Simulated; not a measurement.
# SbRhMn, PBE: a self-consistent calculation at fixed positions

Program: an electronic-structure code (development build), plane waves with its own PAW datasets. The cell is strained, with displaced atoms. It was generated, and needn't be a real material.

## Input

Lengths are in Å, energies in eV and positions fractional. Keys for the starting density, mixing and convergence are left out.

```yaml
crystal:
  lattice:
    - [0.023398, 3.113891, 3.043398]
    - [3.115382, 0.018444, 3.048352]
    - [3.152116, 3.155578, -0.018289]
  atoms:
    - { symbol: Sb, position: [0.995859, 0.007031, 0.985886] }
    - { symbol: Rh, position: [0.266205, 0.240973, 0.257514] }
    - { symbol: Mn, position: [0.502846, 0.503977, 0.500226] }
kpoints:
  mp_grid: { grid: [5, 5, 5], shift: [0.0, 0.0, 0.5] }
magnetization:
  spin_polarized: false
scf:
  occupations: { method: fermi_dirac }
  lower_state_search: "off"
hamiltonian:
  pseudopotentials: { kind: paw }
  xc: pbe
basis:
  ecutwfc: 420
```

## Result

- Free energy: -16785.3239 eV per cell, -5595.1080 eV per atom (its zero depends on the PAW datasets)
- Energy extrapolated to zero smearing: -16785.1883 eV per cell
- Valence electrons: 47
- k-points at the start of the run: 63
- Spin: not polarised

Electrons near each atom are the smooth valence density's integral over a sphere (radii in Å: Sb 1.40, Rh 1.40, Mn 1.40). The spheres may overlap, only waves up to 11 Å⁻¹ are summed, and the values aren't ionic charges.

| Atom | Electrons |
|---|---|
| Sb 1 | 13.17 |
| Rh 2 | 16.37 |
| Mn 3 | 14.20 |

Long-wave Fourier components of the smooth valence density, as its integral over the cell times exp(-iG·r), in electrons:

| h k l | d, Å | Re | Im |
|---|---|---|---|
| 0 0 1 | 3.617 | -1.95 | -11.3 |
| 1 1 1 | 3.588 | -0.21 | 13.4 |
| 0 1 0 | 3.561 | -0.66 | -12.3 |
| 1 0 0 | 3.553 | -2.59 | -11.6 |
| 1 0 1 | 3.125 | 8.76 | 2.49 |
| 0 1 1 | 3.122 | 8.67 | 0.02 |
| 1 1 0 | 3.055 | 8.59 | -0.12 |
| 1 1 2 | 2.230 | 22.5 | -0.41 |
| 0 1 -1 | 2.193 | 22.2 | -0.27 |
| 1 0 -1 | 2.188 | 22.2 | -0.95 |
| 1 -1 0 | 2.188 | 22.1 | -0.68 |
| 1 2 1 | 2.179 | 22.1 | -0.66 |
| 2 1 1 | 2.176 | 21.9 | -1.33 |
| 1 0 2 | 1.895 | -0.54 | 7.14 |

This state isn't known to be the ground state.
